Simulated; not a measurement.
# Ba2BiSbO6, PBE: a self-consistent calculation at fixed positions

Program: an electronic-structure code (development build), plane waves with its own PAW datasets. The cell is strained, with displaced atoms. It was generated, and needn't be a real material.

## Input

Lengths are in Å, energies in eV and positions fractional. Keys for the starting density, mixing and convergence are left out.

```yaml
crystal:
  lattice:
    - [3.049124, 1.782218, 4.974823]
    - [-3.049878, 1.753404, 4.985512]
    - [-0.02533, -3.474875, 4.958609]
  atoms:
    - { symbol: Ba, position: [0.243128, 0.267129, 0.224197] }
    - { symbol: Ba, position: [0.723898, 0.742348, 0.782519] }
    - { symbol: Bi, position: [0.988213, 0.007953, 0.009027] }
    - { symbol: Sb, position: [0.504685, 0.47791, 0.491947] }
    - { symbol: O, position: [0.832624, 0.660409, 0.288434] }
    - { symbol: O, position: [0.237143, 0.79604, 0.691008] }
    - { symbol: O, position: [0.688887, 0.280693, 0.751839] }
    - { symbol: O, position: [0.247993, 0.258735, 0.739976] }
    - { symbol: O, position: [0.730139, 0.22154, 0.315546] }
    - { symbol: O, position: [0.334752, 0.760439, 0.172804] }
kpoints:
  mp_grid: { grid: [4, 4, 4], shift: [0.0, 0.0, 0.0] }
magnetization:
  spin_polarized: false
scf:
  occupations: { method: fermi_dirac, width: 0.0148 }
  lower_state_search: "off"
hamiltonian:
  pseudopotentials: { kind: paw }
  xc: pbe
basis:
  ecutwfc: 420
```

## Result

- Free energy: -34188.4608 eV per cell, -3418.8461 eV per atom (its zero depends on the PAW datasets)
- Energy extrapolated to zero smearing: -34188.4608 eV per cell
- Valence electrons: 86
- k-points at the start of the run: 36
- Spin: not polarised

Electrons near each atom are the smooth valence density's integral over a sphere (radii in Å: Ba 1.40, Bi 1.40, Sb 1.40, O 0.95). The spheres may overlap, only waves up to 11 Å⁻¹ are summed, and the values aren't ionic charges.

| Atom | Electrons |
|---|---|
| Ba 1 | 7.40 |
| Ba 2 | 7.41 |
| Bi 3 | 12.81 |
| Sb 4 | 13.66 |
| O 5 | 5.64 |
| O 6 | 5.58 |
| O 7 | 5.72 |
| O 8 | 5.68 |
| O 9 | 5.76 |
| O 10 | 5.67 |

Long-wave Fourier components of the smooth valence density, as the integral over the cell of the density times exp(-iG·r), in electrons:

| h k l | d, Å | Re | Im |
|---|---|---|---|
| 1 0 0 | 4.991 | -3.49 | 0.71 |
| 1 1 1 | 4.973 | -2.74 | -2.34 |
| 0 1 0 | 4.964 | -2.69 | -3.01 |
| 0 0 1 | 4.933 | -1.35 | -0.32 |
| 0 1 1 | 4.315 | 19.9 | 5.12 |
| 1 1 0 | 4.306 | 19.4 | -0.89 |
| 1 0 1 | 4.279 | 19.0 | -4.65 |
| 1 2 1 | 3.051 | 14.5 | -0.01 |
| 2 1 1 | 3.050 | 17.2 | 6.99 |
| 1 -1 0 | 3.049 | 13.5 | -5.14 |
| 1 0 -1 | 3.045 | 12.8 | -0.47 |
| 1 1 2 | 3.027 | 15.3 | -2.69 |
| 0 1 -1 | 3.020 | 14.6 | 0.96 |
| 1 -1 -1 | 2.606 | -1.22 | 2.96 |

This state isn't known to be the ground state.
